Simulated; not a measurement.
# Rb2Zn2Ge2, PBE: a self-consistent calculation at fixed positions

Program: an electronic-structure code (development build), plane waves with its own PAW datasets. The cell is a known structure type with other elements put in, then strained and with its atoms displaced. It was generated, and needn't be a real material.

## Input

Lengths are in Å, energies in eV and positions fractional. Keys for the starting density, mixing and convergence are left out.

```yaml
crystal:
  lattice:
    - [4.529389, -0.079058, -0.016144]
    - [-2.333161, 3.972744, -0.088467]
    - [-0.037338, -0.257814, 10.191408]
  atoms:
    - { symbol: Rb, position: [0.971705, 0.980954, 0.998366] }
    - { symbol: Rb, position: [0.001841, 0.995257, 0.500708] }
    - { symbol: Zn, position: [0.335025, 0.675538, 0.747317] }
    - { symbol: Zn, position: [0.657758, 0.335313, 0.245609] }
    - { symbol: Ge, position: [0.321981, 0.66324, 0.245384] }
    - { symbol: Ge, position: [0.669991, 0.339011, 0.748479] }
kpoints:
  mp_grid: { grid: [5, 5, 2], shift: [0.5, 0.5, 0.5] }
magnetization:
  spin_polarized: false
scf:
  occupations: { method: fermi_dirac }
  lower_state_search: "off"
hamiltonian:
  pseudopotentials: { kind: paw }
  xc: pbe
basis:
  ecutwfc: 420
```

## Result

- Free energy: -21762.4943 eV per cell, -3627.0824 eV per atom (its zero depends on the PAW datasets)
- Energy extrapolated to zero smearing: -21762.4018 eV per cell
- Valence electrons: 70
- k-points at the start of the run: 25
- Spin: not polarised

Electrons near each atom are the smooth valence density's integral over a sphere (radii in Å: Rb 1.40, Zn 1.40, Ge 1.40). The spheres may overlap, only waves up to 11 Å⁻¹ are summed, and the values aren't ionic charges.

| Atom | Electrons |
|---|---|
| Rb 1 | 7.48 |
| Rb 2 | 7.47 |
| Zn 3 | 11.13 |
| Zn 4 | 11.13 |
| Ge 5 | 12.74 |
| Ge 6 | 12.74 |

Long-wave Fourier components of the smooth valence density, as its integral over the cell times exp(-iG·r), in electrons:

| h k l | d, Å | Re | Im |
|---|---|---|---|
| 0 0 1 | 10.182 | 0.39 | 0.13 |
| 0 0 2 | 5.091 | -32.0 | -1.79 |
| 1 -1 0 | 3.983 | -9.70 | -0.81 |
| 0 1 0 | 3.928 | -9.79 | 1.22 |
| 1 0 0 | 3.864 | -9.28 | 0.42 |
| 1 -1 1 | 3.732 | 2.10 | 0.26 |
| 0 1 -1 | 3.728 | -2.24 | -0.04 |
| 1 -1 -1 | 3.687 | -2.38 | 0.76 |
| 1 0 -1 | 3.651 | 3.08 | 1.00 |
| 0 1 1 | 3.604 | 1.76 | 0.94 |
| 1 0 1 | 3.575 | -3.47 | 0.88 |
| 0 0 3 | 3.394 | -0.89 | 0.15 |
| 0 1 -2 | 3.188 | 27.6 | -0.52 |
| 1 -1 2 | 3.165 | 27.7 | 1.72 |

This state isn't known to be the ground state.
